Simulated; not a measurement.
# MnSnIr, a composed functional: a self-consistent calculation at fixed positions

Program: an electronic-structure code (development build), plane waves with its own PAW datasets. The cell is strained, with displaced atoms. It was generated, and needn't be a real material.

## Input

Lengths are in Å, energies in eV and positions fractional. Keys for the starting density, mixing and convergence are left out.

```yaml
crystal:
  lattice:
    - [-0.034409, 3.04048, 3.039035]
    - [3.116194, -0.071773, 3.076399]
    - [3.085652, 3.047301, -0.04123]
  atoms:
    - { symbol: Mn, position: [0.955975, 0.04089, 0.902807] }
    - { symbol: Sn, position: [0.271663, 0.235083, 0.323344] }
    - { symbol: Ir, position: [0.606094, 0.515439, 0.356287] }
kpoints:
  mp_grid: { grid: [3, 3, 3], shift: [0, 0, 0] }
magnetization:
  spin_polarized: false
scf:
  occupations: { method: fermi_dirac }
hamiltonian:
  pseudopotentials: { kind: paw }
  xc: { preset: r2scan0, exx: 0.162 }
basis:
  ecutwfc: 500
```

## Result

The hybrid ran on the mesh above. Its free energy and density were then corrected to a 5×5×5 mesh, by adding the change that an r2SCAN run showed between the two meshes.

- Free energy: -21881.4243 eV per cell, -7293.8081 eV per atom (its zero depends on the PAW datasets)
- Valence electrons: 46
- k-points at the start of the run: 14
- Spin: not polarised

Electrons near each atom are the smooth valence density's integral over a sphere (radii in Å: Mn 1.40, Sn 1.40, Ir 1.40). The spheres may overlap, only waves up to 11 Å⁻¹ are summed, and the values aren't ionic charges.

| Atom | Electrons |
|---|---|
| Mn 1 | 14.58 |
| Sn 2 | 12.95 |
| Ir 3 | 16.12 |

Long-wave Fourier components of the smooth valence density, as the integral over the cell of the density times exp(-iG·r), in electrons:

| h k l | d, Å | Re | Im |
|---|---|---|---|
| 0 1 0 | 3.624 | 0.31 | -11.2 |
| 0 0 1 | 3.577 | -2.05 | -10.9 |
| 1 0 0 | 3.565 | 0.62 | 1.18 |
| 1 1 1 | 3.513 | 2.24 | 13.1 |
| 0 1 1 | 3.118 | 9.20 | 14.2 |
| 1 0 1 | 3.079 | 9.65 | 15.3 |
| 1 1 0 | 3.078 | 9.61 | -6.57 |
| 1 -1 0 | 2.214 | 18.6 | -0.76 |
| 0 1 -1 | 2.205 | 14.0 | -8.81 |
| 1 0 -1 | 2.192 | 13.2 | -7.40 |
| 1 2 1 | 2.188 | 19.8 | 1.00 |
| 1 1 2 | 2.168 | 9.22 | 8.61 |
| 2 1 1 | 2.149 | 15.1 | -0.29 |
| 0 2 1 | 1.890 | 4.58 | 1.97 |

This state isn't known to be the ground state. Spin polarisation was switched off, and a magnetic state may lie much lower.
